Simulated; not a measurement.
# Co2Nb2O16Ni4H8, r2SCAN: a self-consistent calculation at fixed positions

Program: an electronic-structure code (development build), plane waves with its own PAW datasets. The cell is a stack of two films. It was generated, and needn't be a real material.

## Input

Lengths are in Å, energies in eV and positions fractional. Keys for the starting density, mixing and convergence are left out.

```yaml
crystal:
  lattice:
    - [6.041465, -0.040572, 0.115006]
    - [-0.461864, 3.329946, -0.046552]
    - [0.29365, -0.174504, 15.373526]
  atoms:
    - { symbol: Co, position: [0.839339, 0.300977, 0.17614] }
    - { symbol: Co, position: [0.498749, 0.797794, 0.27386] }
    - { symbol: Nb, position: [0.355695, 0.286109, 0.087635] }
    - { symbol: Nb, position: [0.981686, 0.786151, 0.354826] }
    - { symbol: O, position: [0.531773, 0.299136, 0.233201] }
    - { symbol: O, position: [0.80493, 0.81217, 0.210995] }
    - { symbol: O, position: [0.937425, 0.320919, 0.32209] }
    - { symbol: O, position: [0.40055, 0.80112, 0.127443] }
    - { symbol: O, position: [0.693487, 0.309196, 0.049519] }
    - { symbol: O, position: [0.631447, 0.806596, 0.396551] }
    - { symbol: O, position: [0.097676, 0.308811, 0.124342] }
    - { symbol: O, position: [0.23626, 0.801896, 0.326892] }
    - { symbol: Ni, position: [0.708335, 0.613485, 0.593408] }
    - { symbol: Ni, position: [0.956372, 0.258403, 0.72209] }
    - { symbol: Ni, position: [0.214856, 0.864519, 0.837938] }
    - { symbol: Ni, position: [0.468819, 0.489012, 0.966961] }
    - { symbol: O, position: [0.369544, 0.436689, 0.539581] }
    - { symbol: O, position: [0.623387, 0.073752, 0.661665] }
    - { symbol: O, position: [0.882503, 0.689145, 0.785388] }
    - { symbol: O, position: [0.142611, 0.327261, 0.911003] }
    - { symbol: O, position: [0.777782, 0.156725, 0.524671] }
    - { symbol: O, position: [0.03274, 0.766613, 0.645496] }
    - { symbol: O, position: [0.299174, 0.395076, 0.777321] }
    - { symbol: O, position: [0.553399, 0.021298, 0.893691] }
    - { symbol: H, position: [0.187425, 0.362098, 0.566815] }
    - { symbol: H, position: [0.437453, 0.993539, 0.694699] }
    - { symbol: H, position: [0.698054, 0.607788, 0.816827] }
    - { symbol: H, position: [0.955741, 0.241013, 0.937797] }
    - { symbol: H, position: [0.941559, 0.2129, 0.497121] }
    - { symbol: H, position: [0.220285, 0.880233, 0.619606] }
    - { symbol: H, position: [0.466755, 0.486366, 0.738956] }
    - { symbol: H, position: [0.711979, 0.118816, 0.864257] }
kpoints:
  mp_grid: { grid: [3, 5, 2], shift: [0.0, 0.5, 0.5] }
magnetization:
  spin_polarized: false
scf:
  occupations: { method: fermi_dirac }
  lower_state_search: "off"
hamiltonian:
  pseudopotentials: { kind: paw }
  xc: r2scan
basis:
  ecutwfc: 500
```

## Result

- Free energy: -51972.8785 eV per cell, -1624.1525 eV per atom (its zero depends on the PAW datasets)
- Energy extrapolated to zero smearing: -51972.5708 eV per cell
- Valence electrons: 236
- k-points at the start of the run: 15
- Spin: not polarised

Electrons near each atom are the smooth valence density's integral over a sphere (radii in Å: Co 1.39, Nb 1.40, O 0.95, Ni 1.38, H 0.66). The spheres may overlap, only waves up to 11 Å⁻¹ are summed, and the values aren't ionic charges.

| Atom | Electrons |
|---|---|
| Co 1 | 18.10 |
| Co 2 | 17.84 |
| Nb 3 | 13.47 |
| Nb 4 | 13.72 |
| O 5 | 5.78 |
| O 6 | 5.80 |
| O 7 | 6.14 |
| O 8 | 6.01 |
| O 9 | 5.58 |
| O 10 | 5.46 |
| O 11 | 6.05 |
| O 12 | 6.14 |
| Ni 13 | 17.64 |
| Ni 14 | 17.77 |
| Ni 15 | 17.75 |
| Ni 16 | 18.05 |
| O 17 | 5.52 |
| O 18 | 5.64 |
| O 19 | 5.72 |
| O 20 | 5.67 |
| O 21 | 5.70 |
| O 22 | 5.66 |
| O 23 | 5.71 |
| O 24 | 5.77 |
| H 25 | 0.71 |
| H 26 | 0.63 |
| H 27 | 0.65 |
| H 28 | 0.63 |
| H 29 | 0.88 |
| H 30 | 0.62 |
| H 31 | 0.69 |
| H 32 | 0.86 |

Long-wave Fourier components of the smooth valence density, as its integral over the cell times exp(-iG·r), in electrons:

| h k l | d, Å | Re | Im |
|---|---|---|---|
| 0 0 1 | 15.362 | 15.4 | -2.63 |
| 0 0 2 | 7.681 | -35.5 | -10.8 |
| 1 0 0 | 5.976 | -9.01 | 12.9 |
| 1 0 1 | 5.636 | -6.88 | -12.7 |
| 1 0 -1 | 5.505 | -31.5 | -47.0 |
| 0 0 3 | 5.121 | 2.91 | 19.9 |
| 1 0 2 | 4.798 | 1.69 | -3.01 |
| 1 0 -2 | 4.639 | -62.7 | -3.77 |
| 1 0 3 | 3.957 | -23.5 | -25.1 |
| 0 0 4 | 3.841 | -12.1 | -14.4 |
| 1 0 -3 | 3.824 | 6.53 | 40.6 |
| 0 1 0 | 3.326 | -16.9 | -2.90 |
| 1 0 4 | 3.283 | -38.1 | 15.0 |
| 0 1 -1 | 3.266 | -12.4 | -22.5 |

This state isn't known to be the ground state.
